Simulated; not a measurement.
# CuHg2Ti, PBE +U: a self-consistent calculation at fixed positions

Program: an electronic-structure code (development build), plane waves with its own PAW datasets. The cell is strained, with displaced atoms. It was generated, and needn't be a real material.

## Input

Lengths are in Å, energies in eV and positions fractional. Keys for the starting density, mixing and convergence are left out.

```yaml
crystal:
  lattice:
    - [0.099333, 3.163979, 3.046096]
    - [3.105878, 0.023804, 3.121625]
    - [3.106951, 3.240581, 0.022731]
  atoms:
    - { symbol: Cu, position: [0.455302, 0.482935, 0.488561] }
    - { symbol: Hg, position: [0.712711, 0.812002, 0.744621] }
    - { symbol: Hg, position: [0.043129, 0.973179, 0.990994] }
    - { symbol: Ti, position: [0.217495, 0.259042, 0.199411] }
kpoints:
  mp_grid: { grid: [5, 5, 5], shift: [0.0, 0.0, 0.5] }
magnetization:
  spin_polarized: false
scf:
  occupations: { method: methfessel_paxton, width: 0.1401 }
  lower_state_search: "off"
hamiltonian:
  pseudopotentials: { kind: paw }
  xc: pbe
  hubbard:
    projectors: all-electron-ortho-atomic
    sites:
      - { species: Cu, l: d, u_eff: 3.06 }
      - { species: Ti, l: d, u_eff: 4.56 }
basis:
  ecutwfc: 420
```

## Result

- Free energy: -36743.5569 eV per cell, -9185.8892 eV per atom (its zero depends on the PAW datasets)
- Energy extrapolated to zero smearing: -36743.5568 eV per cell
- Valence electrons: 71
- k-points at the start of the run: 63
- Spin: not polarised

Electrons near each atom are the smooth valence density's integral over a sphere (radii in Å: Cu 1.40, Hg 1.40, Ti 1.40). The spheres may overlap, only waves up to 11 Å⁻¹ are summed, and the values aren't ionic charges.

| Atom | Electrons |
|---|---|
| Cu 1 | 18.93 |
| Hg 2 | 19.20 |
| Hg 3 | 19.23 |
| Ti 4 | 11.08 |

Eigenvalues of the Hubbard occupation matrices (for one spin):

- Cu 1 3d: 0.97 0.97 0.98 0.99 0.99
- Ti 4 3d: 0.12 0.15 0.30 0.34 0.71

Long-wave Fourier components of the smooth valence density, as its integral over the cell times exp(-iG·r), in electrons:

| h k l | d, Å | Re | Im |
|---|---|---|---|
| 1 1 1 | 3.642 | -5.34 | -14.4 |
| 0 1 0 | 3.605 | 3.35 | 5.58 |
| 0 0 1 | 3.603 | 0.68 | 6.04 |
| 1 0 0 | 3.488 | -3.08 | -2.35 |
| 1 0 1 | 3.189 | 7.67 | -4.93 |
| 1 1 0 | 3.071 | 6.43 | 5.15 |
| 0 1 1 | 3.054 | 7.85 | 7.94 |
| 1 1 2 | 2.243 | 32.8 | 9.52 |
| 0 1 -1 | 2.232 | 34.8 | -4.31 |
| 1 2 1 | 2.202 | 31.9 | 5.49 |
| 2 1 1 | 2.193 | 30.3 | 9.76 |
| 1 -1 0 | 2.171 | 31.9 | 4.82 |
| 1 0 -1 | 2.131 | 33.1 | 0.86 |
| 1 0 2 | 1.929 | -4.27 | -9.52 |

This state isn't known to be the ground state.
